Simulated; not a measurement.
# S3Pb, PBEsol: a self-consistent calculation at fixed positions

Program: an electronic-structure code (development build), plane waves with its own PAW datasets. The cell is a known structure type with other elements put in, at an estimated volume. It was generated, and needn't be a real material.

## Input

Lengths are in Å, energies in eV and positions fractional. Keys for the starting density, mixing and convergence are left out.

```yaml
crystal:
  lattice:
    - [4.364512, 0.0, 0.0]
    - [0.0, 4.364512, 0.0]
    - [0.0, 0.0, 4.364512]
  atoms:
    - { symbol: S, position: [0.0, 0.5, 0.5] }
    - { symbol: S, position: [0.5, 0.0, 0.5] }
    - { symbol: S, position: [0.5, 0.5, 0.0] }
    - { symbol: Pb, position: [0.0, 0.0, 0.0] }
kpoints:
  mp_grid: { grid: [4, 4, 4], shift: [0.0, 0.0, 0.0] }
magnetization:
  spin_polarized: false
scf:
  occupations: { method: fermi_dirac }
  lower_state_search: "off"
hamiltonian:
  pseudopotentials: { kind: paw }
  xc: pbesol
basis:
  ecutwfc: 420
```

## Result

- Free energy: -14407.6440 eV per cell, -3601.9110 eV per atom (its zero depends on the PAW datasets)
- Energy extrapolated to zero smearing: -14407.5707 eV per cell
- Valence electrons: 32
- k-points at the start of the run: 10
- Spin: not polarised

Electrons near each atom are the smooth valence density's integral over a sphere (radii in Å: S 1.32, Pb 1.40). The spheres may overlap, only waves up to 11 Å⁻¹ are summed, and the values aren't ionic charges.

| Atom | Electrons |
|---|---|
| S 1 | 4.95 |
| S 2 | 4.95 |
| S 3 | 4.95 |
| Pb 4 | 11.83 |

Long-wave Fourier components of the smooth valence density, as its integral over the cell times exp(-iG·r), in electrons:

| h k l | d, Å | Re | Im |
|---|---|---|---|
| 0 0 1 | 4.364 | 5.98 | 0.00 |
| 0 1 0 | 4.364 | 5.98 | 0.00 |
| 1 0 0 | 4.364 | 5.98 | 0.00 |
| 0 1 1 | 3.086 | 4.93 | 0.00 |
| 0 1 -1 | 3.086 | 4.93 | 0.00 |
| 1 0 1 | 3.086 | 4.93 | 0.00 |
| 1 0 -1 | 3.086 | 4.93 | 0.00 |
| 1 1 0 | 3.086 | 4.93 | 0.00 |
| 1 -1 0 | 3.086 | 4.93 | 0.00 |
| 1 1 1 | 2.520 | 11.3 | 0.00 |
| 1 1 -1 | 2.520 | 11.3 | 0.00 |
| 1 -1 1 | 2.520 | 11.3 | 0.00 |
| 1 -1 -1 | 2.520 | 11.3 | 0.00 |
| 0 0 2 | 2.182 | 8.27 | 0.00 |

This state isn't known to be the ground state.
